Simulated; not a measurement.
# Rh3N4Al4, PBEsol: a self-consistent calculation at fixed positions

Program: an electronic-structure code (development build), plane waves with its own PAW datasets. The cell is a stack of two films. It was generated, and needn't be a real material.

## Input

Lengths are in Å, energies in eV and positions fractional. Keys for the starting density, mixing and convergence are left out.

```yaml
crystal:
  lattice:
    - [2.739273, -0.000643, 0.000407]
    - [1.369079, 2.368456, 0.00133]
    - [0.002434, 0.007788, 16.355821]
  atoms:
    - { symbol: Rh, position: [0.345068, 0.8671, 0.0629] }
    - { symbol: Rh, position: [0.82553, 0.14372, 0.192505] }
    - { symbol: Rh, position: [0.070021, 0.559772, 0.33379] }
    - { symbol: "N", position: [0.773082, 0.088175, 0.452987] }
    - { symbol: "N", position: [0.181852, 0.209497, 0.580016] }
    - { symbol: "N", position: [0.482692, 0.651396, 0.729713] }
    - { symbol: "N", position: [0.76674, 0.049888, 0.869376] }
    - { symbol: Al, position: [0.40163, 0.740082, 0.504288] }
    - { symbol: Al, position: [0.833151, 0.967463, 0.656315] }
    - { symbol: Al, position: [0.112174, 0.285131, 0.805908] }
    - { symbol: Al, position: [0.481445, 0.631536, 0.947185] }
kpoints:
  mp_grid: { grid: [7, 7, 2], shift: [0.0, 0.0, 0.5] }
magnetization:
  spin_polarized: false
scf:
  occupations: { method: cold, width: 0.0102 }
  lower_state_search: "off"
hamiltonian:
  pseudopotentials: { kind: paw }
  xc: pbesol
basis:
  ecutwfc: 420
```

## Result

- Free energy: -22631.5325 eV per cell, -2057.4120 eV per atom (its zero depends on the PAW datasets)
- Energy extrapolated to zero smearing: -22631.5324 eV per cell
- Valence electrons: 83
- k-points at the start of the run: 49
- Spin: not polarised

Electrons near each atom are the smooth valence density's integral over a sphere (radii in Å: Rh 1.40, N 1.02, Al 1.40). The spheres may overlap, only waves up to 11 Å⁻¹ are summed, and the values aren't ionic charges.

| Atom | Electrons |
|---|---|
| Rh 1 | 16.75 |
| Rh 2 | 16.35 |
| Rh 3 | 16.13 |
| N 4 | 5.11 |
| N 5 | 5.24 |
| N 6 | 5.25 |
| N 7 | 5.35 |
| Al 8 | 5.08 |
| Al 9 | 3.68 |
| Al 10 | 4.23 |
| Al 11 | 3.87 |

Long-wave Fourier components of the smooth valence density, as its integral over the cell times exp(-iG·r), in electrons:

| h k l | d, Å | Re | Im |
|---|---|---|---|
| 0 0 1 | 16.356 | 5.84 | -21.0 |
| 0 0 2 | 8.178 | -5.44 | -5.17 |
| 0 0 3 | 5.452 | 1.61 | -6.07 |
| 0 0 4 | 4.089 | -4.69 | -9.15 |
| 0 0 5 | 3.271 | -0.80 | 0.43 |
| 0 0 6 | 2.726 | 3.64 | -17.0 |
| 1 0 0 | 2.372 | 5.61 | -0.57 |
| 1 1 0 | 2.371 | 7.24 | 0.06 |
| 0 1 0 | 2.369 | 7.23 | 0.15 |
| 1 0 -1 | 2.347 | -9.02 | 9.78 |
| 1 0 1 | 2.347 | -6.16 | -10.6 |
| 1 1 1 | 2.347 | 13.5 | -10.7 |
| 1 1 -1 | 2.346 | 3.01 | -6.08 |
| 0 1 1 | 2.345 | 8.20 | 4.46 |

This state isn't known to be the ground state.
